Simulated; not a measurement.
# Mo2Te2Re2, PBE: a self-consistent calculation at fixed positions

Program: an electronic-structure code (development build), plane waves with its own PAW datasets. The cell is a known structure type with other elements put in, then strained and with its atoms displaced. It was generated, and needn't be a real material.

## Input

Lengths are in Å, energies in eV and positions fractional. Keys for the starting density, mixing and convergence are left out.

```yaml
crystal:
  lattice:
    - [5.205341, -0.006827, -0.001629]
    - [-0.006578, 5.016113, 0.001827]
    - [-0.002747, 0.003199, 8.787376]
  atoms:
    - { symbol: Mo, position: [0.008317, 0.004769, 0.534118] }
    - { symbol: Mo, position: [0.490509, 0.497023, 0.464645] }
    - { symbol: Te, position: [0.038443, 0.004588, 0.023502] }
    - { symbol: Te, position: [0.511053, 0.510957, 0.988865] }
    - { symbol: Re, position: [0.028297, 0.537374, 0.296907] }
    - { symbol: Re, position: [0.515931, 0.997469, 0.719778] }
kpoints:
  mp_grid: { grid: [4, 4, 2], shift: [0.0, 0.5, 0.5] }
magnetization:
  spin_polarized: false
scf:
  occupations: { method: fermi_dirac, width: 0.0172 }
  lower_state_search: "off"
hamiltonian:
  pseudopotentials: { kind: paw }
  xc: pbe
basis:
  ecutwfc: 420
```

## Result

- Free energy: -45591.8456 eV per cell, -7598.6409 eV per atom (its zero depends on the PAW datasets)
- Energy extrapolated to zero smearing: -45591.8451 eV per cell
- Valence electrons: 90
- k-points at the start of the run: 16
- Spin: not polarised

Electrons near each atom are the smooth valence density's integral over a sphere (radii in Å: Mo 1.40, Te 1.40, Re 1.40). The spheres may overlap, only waves up to 11 Å⁻¹ are summed, and the values aren't ionic charges.

| Atom | Electrons |
|---|---|
| Mo 1 | 11.93 |
| Mo 2 | 11.95 |
| Te 3 | 13.80 |
| Te 4 | 13.80 |
| Re 5 | 12.98 |
| Re 6 | 12.92 |

Long-wave Fourier components of the smooth valence density, as its integral over the cell times exp(-iG·r), in electrons:

| h k l | d, Å | Re | Im |
|---|---|---|---|
| 0 0 1 | 8.787 | -2.39 | -0.89 |
| 1 0 0 | 5.205 | -0.45 | -4.41 |
| 0 1 0 | 5.016 | 0.34 | 2.94 |
| 1 0 -1 | 4.480 | 1.97 | 18.9 |
| 1 0 1 | 4.477 | -5.05 | -20.0 |
| 0 0 2 | 4.394 | 22.7 | 0.36 |
| 0 1 1 | 4.358 | 3.11 | 22.8 |
| 0 1 -1 | 4.355 | -1.24 | -22.5 |
| 1 -1 0 | 3.617 | 19.9 | -1.52 |
| 1 1 0 | 3.607 | 20.4 | 0.36 |
| 1 0 -2 | 3.359 | -0.09 | 0.80 |
| 1 0 2 | 3.357 | 0.99 | -4.78 |
| 1 -1 -1 | 3.346 | 9.76 | -1.35 |
| 1 -1 1 | 3.343 | 6.38 | -3.35 |

This state isn't known to be the ground state.
